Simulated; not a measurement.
# K2CdSe2O6, r2SCAN: a self-consistent calculation at fixed positions

Program: an electronic-structure code (development build), plane waves with its own PAW datasets. The cell is a crystal's, with a point defect. It was generated, and needn't be a real material.

## Input

Lengths are in Å, energies in eV and positions fractional. Keys for the starting density, mixing and convergence are left out.

```yaml
crystal:
  lattice:
    - [5.66113, 0.068939, -0.077742]
    - [-2.770862, 4.885349, -0.024516]
    - [-0.125986, -3.361016, 6.503836]
  atoms:
    - { symbol: K, position: [0.819392, 0.615761, 0.400928] }
    - { symbol: K, position: [0.249604, 0.405108, 0.55874] }
    - { symbol: Cd, position: [0.940596, 0.982983, 0.980178] }
    - { symbol: Se, position: [0.681281, 0.279403, 0.892277] }
    - { symbol: O, position: [0.422105, 0.78341, 0.120214] }
    - { symbol: O, position: [0.715819, 0.98849, 0.733184] }
    - { symbol: O, position: [0.777593, 0.498208, 0.80651] }
    - { symbol: Se, position: [0.290162, 0.039635, 0.756409] }
    - { symbol: O, position: [0.246187, 0.974442, 0.232193] }
    - { symbol: O, position: [0.762874, 0.988683, 0.268242] }
    - { symbol: O, position: [0.243755, 0.51206, 0.247551] }
kpoints:
  mp_grid: { grid: [4, 4, 3], shift: [0.5, 0.5, 0.0] }
magnetization:
  spin_polarized: false
scf:
  occupations: { method: fermi_dirac, width: 0.0228 }
  lower_state_search: "off"
hamiltonian:
  pseudopotentials: { kind: paw }
  xc: r2scan
basis:
  ecutwfc: 500
```

## Result

- Free energy: -25705.0191 eV per cell, -2336.8199 eV per atom (its zero depends on the PAW datasets)
- Energy extrapolated to zero smearing: -25705.0155 eV per cell
- Valence electrons: 106
- k-points at the start of the run: 24
- Spin: not polarised

Electrons near each atom are the smooth valence density's integral over a sphere (radii in Å: K 1.40, Cd 1.40, Se 1.40, O 0.95). The spheres may overlap, only waves up to 11 Å⁻¹ are summed, and the values aren't ionic charges.

| Atom | Electrons |
|---|---|
| K 1 | 7.86 |
| K 2 | 7.90 |
| Cd 3 | 18.76 |
| Se 4 | 18.05 |
| O 5 | 5.20 |
| O 6 | 5.81 |
| O 7 | 6.15 |
| Se 8 | 15.89 |
| O 9 | 5.34 |
| O 10 | 5.39 |
| O 11 | 5.33 |

Long-wave Fourier components of the smooth valence density, as its integral over the cell times exp(-iG·r), in electrons:

| h k l | d, Å | Re | Im |
|---|---|---|---|
| 0 0 1 | 6.458 | 21.7 | 14.3 |
| 0 1 -1 | 4.795 | 2.68 | -14.1 |
| 1 0 0 | 4.761 | 5.49 | 7.03 |
| 1 -1 0 | 4.721 | 5.34 | -8.44 |
| 1 0 -1 | 4.478 | 12.1 | 18.5 |
| 0 1 0 | 4.341 | 22.4 | -6.61 |
| 1 -1 1 | 4.322 | 18.7 | -6.06 |
| 0 1 -2 | 3.495 | -17.8 | 2.61 |
| 1 -1 -1 | 3.447 | -17.5 | 0.40 |
| 1 0 1 | 3.404 | -0.76 | 8.59 |
| 0 0 2 | 3.229 | -11.0 | 14.3 |
| 1 0 -2 | 3.107 | 38.4 | 7.10 |
| 1 -1 2 | 3.013 | 33.4 | 6.19 |
| 0 1 1 | 3.007 | 33.4 | 3.14 |

This state isn't known to be the ground state.
